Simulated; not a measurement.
# Ni2As4, PBE: a self-consistent calculation at fixed positions

Program: an electronic-structure code (development build), plane waves with its own PAW datasets. The cell is a known structure type with other elements put in, then strained and with its atoms displaced. It was generated, and needn't be a real material.

## Input

Lengths are in Å, energies in eV and positions fractional. Keys for the starting density, mixing and convergence are left out.

```yaml
crystal:
  lattice:
    - [5.428957, 0.098754, 0.012597]
    - [0.112499, 5.969085, 0.057263]
    - [0.006889, 0.027491, 3.001936]
  atoms:
    - { symbol: Ni, position: [0.968807, 0.025873, 0.030438] }
    - { symbol: Ni, position: [0.499319, 0.488421, 0.529702] }
    - { symbol: As, position: [0.170723, 0.352462, 0.01687] }
    - { symbol: As, position: [0.843244, 0.593007, 0.023098] }
    - { symbol: As, position: [0.662287, 0.160775, 0.492127] }
    - { symbol: As, position: [0.332189, 0.890885, 0.48328] }
kpoints:
  mp_grid: { grid: [4, 3, 6], shift: [0.0, 0.0, 0.0] }
magnetization:
  spin_polarized: false
scf:
  occupations: { method: fermi_dirac }
  lower_state_search: "off"
hamiltonian:
  pseudopotentials: { kind: paw }
  xc: pbe
basis:
  ecutwfc: 420
```

## Result

- Free energy: -31103.9147 eV per cell, -5183.9858 eV per atom (its zero depends on the PAW datasets)
- Energy extrapolated to zero smearing: -31103.8550 eV per cell
- Valence electrons: 96
- k-points at the start of the run: 38
- Spin: not polarised

Electrons near each atom are the smooth valence density's integral over a sphere (radii in Å: Ni 1.38, As 1.40). The spheres may overlap, only waves up to 11 Å⁻¹ are summed, and the values aren't ionic charges.

| Atom | Electrons |
|---|---|
| Ni 1 | 17.88 |
| Ni 2 | 18.03 |
| As 3 | 14.36 |
| As 4 | 14.18 |
| As 5 | 14.44 |
| As 6 | 14.01 |

Long-wave Fourier components of the smooth valence density, as the integral over the cell of the density times exp(-iG·r), in electrons:

| h k l | d, Å | Re | Im |
|---|---|---|---|
| 0 1 0 | 5.965 | -1.89 | -10.0 |
| 1 0 0 | 5.426 | -0.14 | 2.31 |
| 1 1 0 | 4.090 | 15.3 | -2.24 |
| 1 -1 0 | 3.942 | 11.7 | -0.83 |
| 0 0 1 | 3.002 | -0.11 | -4.13 |
| 0 2 0 | 2.983 | 25.0 | -1.18 |
| 2 0 0 | 2.713 | 7.11 | 5.45 |
| 0 1 1 | 2.701 | -0.30 | -5.53 |
| 0 1 -1 | 2.661 | -0.16 | 2.65 |
| 1 2 0 | 2.656 | 31.6 | -3.93 |
| 1 0 1 | 2.631 | 43.6 | -3.08 |
| 1 0 -1 | 2.622 | 42.9 | 7.35 |
| 1 -2 0 | 2.574 | -28.6 | 8.93 |
| 2 1 0 | 2.505 | -22.0 | 3.58 |

This state isn't known to be the ground state. Spin polarisation was switched off, and a magnetic state may lie much lower.
